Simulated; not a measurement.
# Be12Sn4, a composed functional: a self-consistent calculation at fixed positions

Program: an electronic-structure code (development build), plane waves with its own PAW datasets. The cell is a slab in vacuum. It was generated, and needn't be a real material.

## Input

Lengths are in Å, energies in eV and positions fractional. Keys for the starting density, mixing and convergence are left out.

```yaml
crystal:
  lattice:
    - [4.522539, 0.0, 0.0]
    - [0.066854, 4.569679, 0.0]
    - [0.0, 0.0, 25.11049815]
  atoms:
    - { symbol: Be, position: [0.250836, 0.984399, 0.3407312] }
    - { symbol: Be, position: [0.233443, 0.994238, 0.5276407] }
    - { symbol: Be, position: [0.500259, 0.769974, 0.43290128] }
    - { symbol: Be, position: [0.469939, 0.757998, 0.61819239] }
    - { symbol: Be, position: [0.742912, 0.00501, 0.3399853] }
    - { symbol: Be, position: [0.735532, 0.992901, 0.52609594] }
    - { symbol: Be, position: [0.492208, 0.24392, 0.43437999] }
    - { symbol: Be, position: [0.477885, 0.268179, 0.62006332] }
    - { symbol: Be, position: [0.984879, 0.50786, 0.38793095] }
    - { symbol: Be, position: [0.979358, 0.50221, 0.56975063] }
    - { symbol: Be, position: [0.976488, 0.508416, 0.47885214] }
    - { symbol: Be, position: [0.969399, 0.519167, 0.66149616] }
    - { symbol: Sn, position: [0.981567, 0.999986, 0.43524974] }
    - { symbol: Sn, position: [0.974028, 0.998202, 0.6178222] }
    - { symbol: Sn, position: [0.50061, 0.511001, 0.33850384] }
    - { symbol: Sn, position: [0.488304, 0.499929, 0.52529844] }
kpoints:
  mp_grid: { grid: [4, 4, 1], shift: [0.0, 0.0, 0.0] }
magnetization:
  spin_polarized: false
scf:
  occupations: { method: fermi_dirac }
  lower_state_search: "off"
hamiltonian:
  pseudopotentials: { kind: paw }
  xc: { exchange: r2scan, correlation: pbe }
efield:
  axis: 3
  dipole_correction: true
basis:
  ecutwfc: 500
```

## Result

- Free energy: -25261.1222 eV per cell, -1578.8201 eV per atom (its zero depends on the PAW datasets)
- Energy extrapolated to zero smearing: -25261.0506 eV per cell
- Valence electrons: 80
- k-points at the start of the run: 10
- Spin: not polarised

Electrons near each atom are the smooth valence density's integral over a sphere (radii in Å: Be 1.31, Sn 1.40). The spheres may overlap, only waves up to 11 Å⁻¹ are summed, and the values aren't ionic charges.

| Atom | Electrons |
|---|---|
| Be 1 | 1.75 |
| Be 2 | 1.96 |
| Be 3 | 1.95 |
| Be 4 | 1.81 |
| Be 5 | 1.76 |
| Be 6 | 2.00 |
| Be 7 | 1.92 |
| Be 8 | 1.75 |
| Be 9 | 1.80 |
| Be 10 | 1.96 |
| Be 11 | 2.00 |
| Be 12 | 1.51 |
| Sn 13 | 12.66 |
| Sn 14 | 12.54 |
| Sn 15 | 12.43 |
| Sn 16 | 12.64 |

Long-wave Fourier components of the smooth valence density, as its integral over the cell times exp(-iG·r), in electrons:

| h k l | d, Å | Re | Im |
|---|---|---|---|
| 0 0 1 | 25.110 | -62.7 | -6.32 |
| 0 0 2 | 12.555 | 24.4 | 4.68 |
| 0 0 3 | 8.370 | 6.76 | 3.12 |
| 0 0 4 | 6.278 | -14.3 | -7.57 |
| 0 0 5 | 5.022 | 4.06 | 2.76 |
| 0 1 0 | 4.570 | 0.14 | 1.35 |
| 1 0 0 | 4.522 | -0.29 | 2.45 |
| 0 1 1 | 4.496 | -0.95 | 7.35 |
| 0 1 -1 | 4.496 | -2.00 | -9.01 |
| 1 0 1 | 4.450 | -1.63 | 8.26 |
| 1 0 -1 | 4.450 | -0.79 | -11.9 |
| 0 1 2 | 4.294 | 2.11 | -7.25 |
| 0 1 -2 | 4.294 | 3.13 | 6.79 |
| 1 0 2 | 4.255 | 3.04 | -8.30 |

This state isn't known to be the ground state.
